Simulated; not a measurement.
# Sn2Er2Pt4, PBE: a self-consistent calculation at fixed positions

Program: an electronic-structure code (development build), plane waves with its own PAW datasets. The cell matches entry 1524782 of the Crystallography Open Database, at 1.032 times its volume per atom.

## Input

Lengths are in Å, energies in eV and positions fractional. Keys for the starting density, mixing and convergence are left out.

```yaml
crystal:
  lattice:
    - [2.27288, 3.936741, 0.0]
    - [-2.27288, 3.936741, 0.0]
    - [0.0, 0.0, 9.033913]
  atoms:
    - { symbol: Sn, position: [0.0, 0.0, 0.0] }
    - { symbol: Sn, position: [0.0, 0.0, 0.5] }
    - { symbol: Er, position: [0.3333, 0.3334, 0.25] }
    - { symbol: Er, position: [0.6666, 0.6667, 0.75] }
    - { symbol: Pt, position: [0.3333, 0.3334, 0.59] }
    - { symbol: Pt, position: [0.6666, 0.6667, 0.09] }
    - { symbol: Pt, position: [0.3333, 0.3334, 0.91] }
    - { symbol: Pt, position: [0.6667, 0.6667, 0.41] }
kpoints:
  mp_grid: { grid: [5, 5, 2], shift: [0.0, 0.0, 0.0] }
magnetization:
  spin_polarized: false
scf:
  occupations: { method: fermi_dirac, width: 0.0857 }
  lower_state_search: "off"
hamiltonian:
  pseudopotentials: { kind: paw }
  xc: pbe
basis:
  ecutwfc: 420
```

## Result

- Free energy: -86319.4759 eV per cell, -10789.9345 eV per atom (its zero depends on the PAW datasets)
- Energy extrapolated to zero smearing: -86318.9681 eV per cell
- Valence electrons: 144
- k-points at the start of the run: 26
- Spin: not polarised

Electrons near each atom are the smooth valence density's integral over a sphere (radii in Å: Sn 1.40, Er 1.40, Pt 1.40). The spheres may overlap, only waves up to 11 Å⁻¹ are summed, and the values aren't ionic charges.

| Atom | Electrons |
|---|---|
| Sn 1 | 12.38 |
| Sn 2 | 12.38 |
| Er 3 | 20.03 |
| Er 4 | 20.03 |
| Pt 5 | 17.04 |
| Pt 6 | 17.04 |
| Pt 7 | 17.04 |
| Pt 8 | 17.04 |

Long-wave Fourier components of the smooth valence density, as its integral over the cell times exp(-iG·r), in electrons:

| h k l | d, Å | Re | Im |
|---|---|---|---|
| 0 0 2 | 4.517 | 9.93 | 0.00 |
| 0 1 0 | 3.937 | -23.7 | 0.01 |
| 1 0 0 | 3.937 | -23.7 | -0.01 |
| 1 1 0 | 3.937 | -23.7 | 0.00 |
| 0 1 1 | 3.609 | -4.56 | 0.00 |
| 0 1 -1 | 3.609 | 4.56 | 0.00 |
| 1 0 1 | 3.609 | -4.56 | -0.01 |
| 1 0 -1 | 3.609 | 4.55 | 0.00 |
| 1 1 1 | 3.609 | 4.57 | 0.00 |
| 1 1 -1 | 3.609 | -4.55 | -0.01 |
| 0 1 2 | 2.968 | 21.4 | 0.00 |
| 0 1 -2 | 2.968 | 21.4 | 0.00 |
| 1 0 2 | 2.968 | 21.4 | 0.01 |
| 1 0 -2 | 2.968 | 21.4 | 0.00 |

This state isn't known to be the ground state.
